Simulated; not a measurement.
# GeLiGa, r2SCAN: a self-consistent calculation at fixed positions

Program: an electronic-structure code (development build), plane waves with its own PAW datasets. The cell is a known structure type with other elements put in, then strained and with its atoms displaced. It was generated, and needn't be a real material.

## Input

Lengths are in Å, energies in eV and positions fractional. Keys for the starting density, mixing and convergence are left out.

```yaml
crystal:
  lattice:
    - [0.011652, 3.153795, 3.154644]
    - [3.172906, -0.003591, 3.169887]
    - [3.166589, 3.162721, 0.002726]
  atoms:
    - { symbol: Ge, position: [0.508221, 0.492145, 0.470993] }
    - { symbol: Li, position: [0.971631, 0.031898, 0.005654] }
    - { symbol: Ga, position: [0.242618, 0.224876, 0.269773] }
kpoints:
  mp_grid: { grid: [5, 5, 5], shift: [0.0, 0.0, 0.5] }
magnetization:
  spin_polarized: false
scf:
  occupations: { method: cold, width: 0.1188 }
  lower_state_search: "off"
hamiltonian:
  pseudopotentials: { kind: paw }
  xc: r2scan
basis:
  ecutwfc: 500
```

## Result

- Free energy: -8298.8048 eV per cell, -2766.2683 eV per atom (its zero depends on the PAW datasets)
- Energy extrapolated to zero smearing: -8298.8050 eV per cell
- Valence electrons: 30
- k-points at the start of the run: 63
- Spin: not polarised

Electrons near each atom are the smooth valence density's integral over a sphere (radii in Å: Ge 1.40, Li 1.40, Ga 1.40). The spheres may overlap, only waves up to 11 Å⁻¹ are summed, and the values aren't ionic charges.

| Atom | Electrons |
|---|---|
| Ge 1 | 12.78 |
| Li 2 | 2.61 |
| Ga 3 | 11.96 |

Long-wave Fourier components of the smooth valence density, as the integral over the cell of the density times exp(-iG·r), in electrons:

| h k l | d, Å | Re | Im |
|---|---|---|---|
| 0 1 0 | 3.660 | -7.18 | -10.8 |
| 1 1 1 | 3.655 | -9.37 | 7.93 |
| 0 0 1 | 3.651 | -9.75 | -11.9 |
| 1 0 0 | 3.637 | -8.28 | -9.06 |
| 0 1 1 | 3.164 | 2.13 | 1.50 |
| 1 1 0 | 3.161 | 2.64 | -1.96 |
| 1 0 1 | 3.160 | 2.38 | 2.29 |
| 1 2 1 | 2.243 | 16.5 | 3.16 |
| 0 1 -1 | 2.239 | 16.7 | 0.79 |
| 1 1 2 | 2.238 | 16.5 | 2.31 |
| 1 -1 0 | 2.234 | 16.8 | -1.04 |
| 2 1 1 | 2.230 | 16.8 | 2.14 |
| 1 0 -1 | 2.230 | 16.6 | -0.21 |
| 1 2 0 | 1.911 | -7.92 | 5.55 |

This state isn't known to be the ground state.
